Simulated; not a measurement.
# CrN, a composed functional: a self-consistent calculation at fixed positions

Program: an electronic-structure code (development build), plane waves with its own PAW datasets. The cell is a known structure type with other elements put in, at an estimated volume. It was generated, and needn't be a real material.

## Input

Lengths are in Å, energies in eV and positions fractional. Keys for the starting density, mixing and convergence are left out.

```yaml
crystal:
  lattice:
    - [0.0, 2.098401, 2.098401]
    - [2.098401, 0.0, 2.098401]
    - [2.098401, 2.098401, 0.0]
  atoms:
    - { symbol: Cr, position: [0.0, 0.0, 0.0], spin: 3.0 }
    - { symbol: "N", position: [0.5, 0.5, 0.5], spin: 0.0 }
kpoints:
  mp_grid: { grid: [5, 5, 5], shift: [0, 0, 0] }
magnetization:
  spin_polarized: true
scf:
  occupations: { method: cold, width: 0.0181 }
hamiltonian:
  pseudopotentials: { kind: paw }
  xc: { preset: r2scan0, exx: 0.11 }
basis:
  ecutwfc: 500
```

## Result

The hybrid ran on the mesh above. Its free energy and density were then corrected to a 7×7×7 mesh, by adding the change that an r2SCAN run showed between the two meshes.

- Free energy: -3768.2282 eV per cell, -1884.1141 eV per atom (its zero depends on the PAW datasets)
- Valence electrons: 19
- k-points at the start of the run: 10
- Spin: collinear
- Total spin moment of the cell: about 3.1 μB

Electrons near each atom are the smooth valence density's integral over a sphere (radii in Å: Cr 1.40, N 1.02). The spheres may overlap, only waves up to 11 Å⁻¹ are summed, and the values aren't ionic charges. The spin moments are the program's own, from other spheres that don't overlap.

| Atom | Electrons | Spin moment, μB |
|---|---|---|
| Cr 1 | 13.81 | 2.53 |
| N 2 | 5.08 | 0.06 |

Long-wave Fourier components of the smooth valence density, as its integral over the cell times exp(-iG·r), in electrons:

| h k l | d, Å | Re | Im |
|---|---|---|---|
| 0 0 1 | 2.423 | 5.15 | 0.00 |
| 0 1 0 | 2.423 | 5.15 | 0.00 |
| 1 0 0 | 2.423 | 5.15 | 0.00 |
| 1 1 1 | 2.423 | 5.15 | 0.00 |
| 0 1 1 | 2.098 | 9.25 | 0.00 |
| 1 0 1 | 2.098 | 9.25 | 0.00 |
| 1 1 0 | 2.098 | 9.25 | 0.00 |
| 0 1 -1 | 1.484 | 5.41 | 0.00 |
| 1 0 -1 | 1.484 | 5.41 | 0.00 |
| 1 1 2 | 1.484 | 5.41 | 0.00 |
| 1 2 1 | 1.484 | 5.41 | 0.00 |
| 1 -1 0 | 1.484 | 5.41 | 0.00 |
| 2 1 1 | 1.484 | 5.41 | 0.00 |
| 0 1 2 | 1.265 | 2.68 | 0.00 |

This state isn't known to be the ground state. A hybrid can settle in a wrong state on a partly filled d or f shell, so these values are doubtful.
